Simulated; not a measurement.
# Ru4Fe4CNK, PBE +U: a self-consistent calculation at fixed positions

Program: an electronic-structure code (development build), plane waves with its own PAW datasets. The cell is a stack of two films. It was generated, and needn't be a real material.

## Input

Lengths are in Å, energies in eV and positions fractional. Keys for the starting density, mixing and convergence are left out.

```yaml
crystal:
  lattice:
    - [3.383482, -0.014172, -0.028697]
    - [-0.12435, 4.179656, -0.028536]
    - [-0.105743, -0.091143, 12.499411]
  atoms:
    - { symbol: Ru, position: [0.628722, 0.611662, 0.075113], spin: -2.0 }
    - { symbol: Ru, position: [0.60219, 0.112355, 0.243046], spin: 2.0 }
    - { symbol: Ru, position: [0.637671, 0.619829, 0.395583], spin: -2.0 }
    - { symbol: Ru, position: [0.627017, 0.088803, 0.549606], spin: -2.0 }
    - { symbol: Fe, position: [0.114673, 0.101424, 0.078394], spin: -4.0 }
    - { symbol: Fe, position: [0.127414, 0.609024, 0.230087], spin: 4.0 }
    - { symbol: Fe, position: [0.115828, 0.102083, 0.395604], spin: 4.0 }
    - { symbol: Fe, position: [0.114031, 0.598701, 0.548628], spin: -4.0 }
    - { symbol: C, position: [0.8515, 0.009342, 0.712167] }
    - { symbol: "N", position: [0.672277, 0.144339, 0.772951] }
    - { symbol: K, position: [0.172536, 0.59037, 0.901845] }
kpoints:
  mp_grid: { grid: [5, 4, 2], shift: [0.0, 0.0, 0.5] }
magnetization:
  spin_polarized: true
scf:
  occupations: { method: fermi_dirac }
hamiltonian:
  pseudopotentials: { kind: paw }
  xc: pbe
  hubbard:
    projectors: all-electron-ortho-atomic
    sites: [{ species: Fe, l: d, u_eff: 1.79 }]
basis:
  ecutwfc: 420
```

## Result

- Free energy: -43598.8775 eV per cell, -3963.5343 eV per atom (its zero depends on the PAW datasets)
- Energy extrapolated to zero smearing: -43598.7261 eV per cell
- Valence electrons: 146
- k-points at the start of the run: 20
- Spin: collinear
- Total spin moment of the cell: about -0.2 μB

Electrons near each atom are the smooth valence density's integral over a sphere (radii in Å: Ru 1.40, Fe 1.40, C 1.06, N 1.02, K 1.40). The spheres may overlap, only waves up to 11 Å⁻¹ are summed, and the values aren't ionic charges. The spin moments are the program's own, from other spheres that don't overlap.

| Atom | Electrons | Spin moment, μB |
|---|---|---|
| Ru 1 | 15.14 | -0.01 |
| Ru 2 | 15.17 | 0.17 |
| Ru 3 | 15.20 | 0.03 |
| Ru 4 | 15.13 | -0.13 |
| Fe 5 | 15.41 | -3.19 |
| Fe 6 | 15.62 | 3.17 |
| Fe 7 | 15.74 | 3.06 |
| Fe 8 | 15.40 | -3.18 |
| C 9 | 4.71 | -0.01 |
| N 10 | 5.36 | 0.00 |
| K 11 | 8.01 | 0.01 |

Long-wave Fourier components of the smooth valence density, as its integral over the cell times exp(-iG·r), in electrons:

| h k l | d, Å | Re | Im |
|---|---|---|---|
| 0 0 1 | 12.497 | -17.3 | -41.4 |
| 0 0 2 | 6.248 | 13.9 | -10.5 |
| 0 1 0 | 4.179 | 1.77 | 2.13 |
| 0 0 3 | 4.166 | -10.4 | -3.98 |
| 0 1 -1 | 3.980 | -6.86 | 0.29 |
| 0 1 1 | 3.946 | -3.69 | 2.76 |
| 0 1 -2 | 3.497 | -4.35 | 7.56 |
| 0 1 2 | 3.451 | -5.19 | 2.06 |
| 1 0 0 | 3.381 | 7.76 | -2.34 |
| 1 0 -1 | 3.278 | 5.03 | -4.06 |
| 1 0 1 | 3.250 | -4.64 | -5.03 |
| 0 0 4 | 3.124 | 1.15 | -19.5 |
| 1 0 -2 | 2.996 | 1.96 | -3.63 |
| 0 1 -3 | 2.972 | 12.9 | 10.8 |

This state isn't known to be the ground state.
